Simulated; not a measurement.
# Co4Sm2, r2SCAN: a self-consistent calculation at fixed positions

Program: an electronic-structure code (development build), plane waves with its own PAW datasets. The cell is a known structure type with other elements put in, at an estimated volume. It was generated, and needn't be a real material.

## Input

Lengths are in Å, energies in eV and positions fractional. Keys for the starting density, mixing and convergence are left out.

```yaml
crystal:
  lattice:
    - [0.0, 3.738685, 3.738685]
    - [3.738685, 0.0, 3.738685]
    - [3.738685, 3.738685, 0.0]
  atoms:
    - { symbol: Co, position: [0.625, 0.625, 0.625] }
    - { symbol: Co, position: [0.125, 0.625, 0.625] }
    - { symbol: Co, position: [0.625, 0.625, 0.125] }
    - { symbol: Co, position: [0.625, 0.125, 0.625] }
    - { symbol: Sm, position: [0.0, 0.0, 0.0] }
    - { symbol: Sm, position: [0.25, 0.25, 0.25] }
kpoints:
  mp_grid: { grid: [4, 4, 4], shift: [0.0, 0.0, 0.0] }
magnetization:
  spin_polarized: false
scf:
  occupations: { method: fermi_dirac }
  lower_state_search: standard
hamiltonian:
  pseudopotentials: { kind: paw }
  xc: r2scan
basis:
  ecutwfc: 500
```

## Result

- Free energy: -37030.5978 eV per cell, -6171.7663 eV per atom (its zero depends on the PAW datasets)
- Energy extrapolated to zero smearing: -37030.2781 eV per cell
- Valence electrons: 100
- k-points at the start of the run: 36 (the crystal's symmetry wasn't imposed)
- Spin: not polarised

Electrons near each atom are the smooth valence density's integral over a sphere (radii in Å: Co 1.39, Sm 1.40). The spheres may overlap, only waves up to 11 Å⁻¹ are summed, and the values aren't ionic charges.

| Atom | Electrons |
|---|---|
| Co 1 | 16.53 |
| Co 2 | 16.53 |
| Co 3 | 16.53 |
| Co 4 | 16.53 |
| Sm 5 | 13.92 |
| Sm 6 | 13.92 |

Long-wave Fourier components of the smooth valence density, as its integral over the cell times exp(-iG·r), in electrons:

| h k l | d, Å | Re | Im |
|---|---|---|---|
| 1 1 1 | 4.317 | -9.18 | -9.18 |
| 0 1 0 | 4.317 | -9.18 | 9.18 |
| 1 0 0 | 4.317 | -9.18 | 9.18 |
| 0 0 1 | 4.317 | -9.18 | 9.18 |
| 1 2 1 | 2.644 | 15.0 | 0.00 |
| 2 1 1 | 2.644 | 15.0 | 0.00 |
| 0 1 -1 | 2.644 | 15.0 | 0.00 |
| 1 0 -1 | 2.644 | 15.0 | 0.00 |
| 1 1 2 | 2.644 | 15.0 | 0.00 |
| 1 -1 0 | 2.644 | 15.0 | 0.00 |
| 0 1 2 | 2.255 | 21.1 | 21.1 |
| 0 2 1 | 2.255 | 21.1 | 21.1 |
| 1 0 2 | 2.255 | 21.1 | 21.1 |
| 1 2 0 | 2.255 | 21.1 | 21.1 |

This state isn't known to be the ground state.
